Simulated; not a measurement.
# InCd2Br2S4, PBE: a self-consistent calculation at fixed positions

Program: an electronic-structure code (development build), plane waves with its own PAW datasets. The cell is a crystal's, with a point defect. It was generated, and needn't be a real material.

## Input

Lengths are in Å, energies in eV and positions fractional. Keys for the starting density, mixing and convergence are left out.

```yaml
crystal:
  lattice:
    - [0.067708, 4.01862, 0.053985]
    - [6.299671, -1.899808, -0.010405]
    - [0.150198, -0.125917, -9.609983]
  atoms:
    - { symbol: In, position: [0.287713, 0.581722, 0.303848] }
    - { symbol: Cd, position: [0.006681, 0.003169, 0.501954] }
    - { symbol: Cd, position: [0.9966, 0.992862, 0.005144] }
    - { symbol: Br, position: [0.611151, 0.274501, 0.07237] }
    - { symbol: Br, position: [0.370196, 0.740472, 0.932696] }
    - { symbol: S, position: [0.929993, 0.845546, 0.248384] }
    - { symbol: S, position: [0.06824, 0.16541, 0.752477] }
    - { symbol: S, position: [0.328573, 0.703038, 0.550163] }
    - { symbol: S, position: [0.626662, 0.292275, 0.454643] }
kpoints:
  mp_grid: { grid: [5, 3, 2], shift: [0.5, 0.0, 0.0] }
magnetization:
  spin_polarized: false
scf:
  occupations: { method: fermi_dirac }
  lower_state_search: "off"
hamiltonian:
  pseudopotentials: { kind: paw }
  xc: pbe
basis:
  ecutwfc: 420
```

## Result

- Free energy: -31281.6418 eV per cell, -3475.7380 eV per atom (its zero depends on the PAW datasets)
- Energy extrapolated to zero smearing: -31281.4717 eV per cell
- Valence electrons: 91
- k-points at the start of the run: 16
- Spin: not polarised

Electrons near each atom are the smooth valence density's integral over a sphere (radii in Å: In 1.40, Cd 1.40, Br 1.40, S 1.32). The spheres may overlap, only waves up to 11 Å⁻¹ are summed, and the values aren't ionic charges.

| Atom | Electrons |
|---|---|
| In 1 | 11.25 |
| Cd 2 | 18.63 |
| Cd 3 | 18.73 |
| Br 4 | 6.02 |
| Br 5 | 6.05 |
| S 6 | 5.27 |
| S 7 | 4.94 |
| S 8 | 5.08 |
| S 9 | 5.01 |

Long-wave Fourier components of the smooth valence density, as its integral over the cell times exp(-iG·r), in electrons:

| h k l | d, Å | Re | Im |
|---|---|---|---|
| 0 0 1 | 9.608 | -2.82 | -11.7 |
| 0 1 0 | 6.330 | 27.5 | 5.77 |
| 0 1 1 | 5.320 | 10.1 | 7.60 |
| 0 1 -1 | 5.253 | -1.09 | -8.43 |
| 0 0 2 | 4.804 | 30.4 | 4.45 |
| 1 0 0 | 3.866 | 24.9 | -9.87 |
| 0 1 2 | 3.852 | 25.8 | -8.68 |
| 0 1 -2 | 3.802 | 35.4 | 3.00 |
| 1 -1 0 | 3.790 | 24.9 | 6.86 |
| 1 0 -1 | 3.614 | 0.73 | 1.94 |
| 1 -1 -1 | 3.562 | 0.51 | -3.89 |
| 1 0 1 | 3.561 | -1.72 | 5.85 |
| 1 -1 1 | 3.491 | 0.71 | -1.33 |
| 0 0 3 | 3.203 | 4.54 | 3.31 |

This state isn't known to be the ground state.
